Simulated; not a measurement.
# CaAu, a composed functional: a self-consistent calculation at fixed positions

Program: an electronic-structure code (development build), plane waves with its own PAW datasets. The cell is a known structure type with other elements put in, then strained and with its atoms displaced. It was generated, and needn't be a real material.

## Input

Lengths are in Å, energies in eV and positions fractional. Keys for the starting density, mixing and convergence are left out.

```yaml
crystal:
  lattice:
    - [3.594185, -0.047921, -0.006077]
    - [-0.047921, 3.567935, 0.161567]
    - [-0.006077, 0.161567, 3.424789]
  atoms:
    - { symbol: Ca, position: [0.479669, 0.503272, 0.506777] }
    - { symbol: Au, position: [0.998694, 0.999159, 0.992164] }
kpoints:
  mp_grid: { grid: [5, 5, 5], shift: [0.0, 0.5, 0.5] }
magnetization:
  spin_polarized: false
scf:
  occupations: { method: methfessel_paxton, width: 0.0643 }
  lower_state_search: "off"
hamiltonian:
  pseudopotentials: { kind: paw }
  xc: { exchange: rpbe, correlation: vwn5 }
basis:
  ecutwfc: 420
```

## Result

- Free energy: -15101.5169 eV per cell, -7550.7584 eV per atom (its zero depends on the PAW datasets)
- Energy extrapolated to zero smearing: -15101.5169 eV per cell
- Valence electrons: 29
- k-points at the start of the run: 63
- Spin: not polarised

Electrons near each atom are the smooth valence density's integral over a sphere (radii in Å: Ca 1.40, Au 1.40). The spheres may overlap, only waves up to 11 Å⁻¹ are summed, and the values aren't ionic charges.

| Atom | Electrons |
|---|---|
| Ca 1 | 8.57 |
| Au 2 | 17.95 |

Long-wave Fourier components of the smooth valence density, as its integral over the cell times exp(-iG·r), in electrons:

| h k l | d, Å | Re | Im |
|---|---|---|---|
| 1 0 0 | 3.593 | 7.16 | -0.72 |
| 0 1 0 | 3.555 | 7.04 | 0.20 |
| 0 0 1 | 3.414 | 6.83 | 0.92 |
| 0 1 1 | 2.584 | 15.0 | 0.24 |
| 1 -1 0 | 2.562 | 14.8 | 0.75 |
| 1 1 0 | 2.494 | 14.4 | 0.63 |
| 1 0 -1 | 2.477 | 14.2 | 0.40 |
| 1 0 1 | 2.473 | 14.3 | 0.95 |
| 0 1 -1 | 2.356 | 13.4 | -0.30 |
| 1 -1 -1 | 2.119 | 3.78 | -1.11 |
| 1 1 1 | 2.078 | 3.58 | 0.22 |
| 1 -1 1 | 1.986 | 3.31 | -0.02 |
| 1 1 -1 | 1.956 | 3.23 | -0.76 |
| 2 0 0 | 1.797 | 8.64 | 0.84 |

This state isn't known to be the ground state.
